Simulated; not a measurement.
# Rh12Ta4, r2SCAN: a self-consistent calculation at fixed positions

Program: an electronic-structure code (development build), plane waves with its own PAW datasets. The cell is a slab in vacuum. It was generated, and needn't be a real material.

## Input

Lengths are in Å, energies in eV and positions fractional. Keys for the starting density, mixing and convergence are left out.

```yaml
crystal:
  lattice:
    - [5.550065, 0.0, 0.0]
    - [0.046153, 3.910521, 0.0]
    - [0.0, 0.0, 26.73968897]
  atoms:
    - { symbol: Rh, position: [0.372296, 0.508935, 0.37808055] }
    - { symbol: Rh, position: [0.855589, 0.532988, 0.46941108] }
    - { symbol: Rh, position: [0.36557, 0.480088, 0.5835046] }
    - { symbol: Rh, position: [0.861696, 0.465806, 0.68212046] }
    - { symbol: Rh, position: [0.616865, 0.016458, 0.32687001] }
    - { symbol: Rh, position: [0.12337, 0.027464, 0.42515175] }
    - { symbol: Rh, position: [0.633784, 0.94395, 0.52514163] }
    - { symbol: Rh, position: [0.146467, 0.980703, 0.63189276] }
    - { symbol: Rh, position: [0.86894, 0.471929, 0.37241101] }
    - { symbol: Rh, position: [0.352393, 0.504112, 0.48224882] }
    - { symbol: Rh, position: [0.891896, 0.567174, 0.57784483] }
    - { symbol: Rh, position: [0.352888, 0.454029, 0.67744653] }
    - { symbol: Ta, position: [0.132943, 0.992506, 0.31787954] }
    - { symbol: Ta, position: [0.619325, 0.974936, 0.41494493] }
    - { symbol: Ta, position: [0.141826, 0.989106, 0.53247576] }
    - { symbol: Ta, position: [0.626454, 0.980946, 0.63367073] }
kpoints:
  mp_grid: { grid: [3, 5, 1], shift: [0.5, 0.0, 0.0] }
magnetization:
  spin_polarized: false
scf:
  occupations: { method: fermi_dirac }
  lower_state_search: "off"
hamiltonian:
  pseudopotentials: { kind: paw }
  xc: r2scan
efield:
  axis: 3
  dipole_correction: true
  amplitude: -0.12
basis:
  ecutwfc: 500
```

## Result

- Free energy: -116759.5316 eV per cell, -7297.4707 eV per atom (its zero depends on the PAW datasets)
- Energy extrapolated to zero smearing: -116759.3013 eV per cell
- Valence electrons: 256
- k-points at the start of the run: 8
- Spin: not polarised

Electrons near each atom are the smooth valence density's integral over a sphere (radii in Å: Rh 1.40, Ta 1.40). The spheres may overlap, only waves up to 11 Å⁻¹ are summed, and the values aren't ionic charges.

| Atom | Electrons |
|---|---|
| Rh 1 | 16.52 |
| Rh 2 | 16.44 |
| Rh 3 | 16.59 |
| Rh 4 | 16.16 |
| Rh 5 | 16.42 |
| Rh 6 | 16.44 |
| Rh 7 | 16.44 |
| Rh 8 | 16.54 |
| Rh 9 | 16.51 |
| Rh 10 | 16.44 |
| Rh 11 | 16.55 |
| Rh 12 | 16.34 |
| Ta 13 | 10.83 |
| Ta 14 | 11.47 |
| Ta 15 | 11.31 |
| Ta 16 | 11.14 |

Long-wave Fourier components of the smooth valence density, as its integral over the cell times exp(-iG·r), in electrons:

| h k l | d, Å | Re | Im |
|---|---|---|---|
| 0 0 1 | 26.740 | -190 | 4.44 |
| 0 0 2 | 13.370 | 50.7 | -2.33 |
| 0 0 3 | 8.913 | 47.0 | -4.21 |
| 0 0 4 | 6.685 | -48.9 | 6.62 |
| 1 0 0 | 5.550 | -0.57 | -4.52 |
| 1 0 1 | 5.434 | 6.74 | 7.85 |
| 1 0 -1 | 5.434 | -6.49 | 0.20 |
| 0 0 5 | 5.348 | -1.18 | -0.64 |
| 1 0 2 | 5.126 | -8.00 | -5.22 |
| 1 0 -2 | 5.126 | 9.63 | 0.91 |
| 1 0 3 | 4.711 | 3.34 | -3.79 |
| 1 0 -3 | 4.711 | -5.10 | 0.85 |
| 0 0 6 | 4.457 | 29.5 | -7.66 |
| 1 0 4 | 4.270 | 3.11 | 13.7 |

This state isn't known to be the ground state.
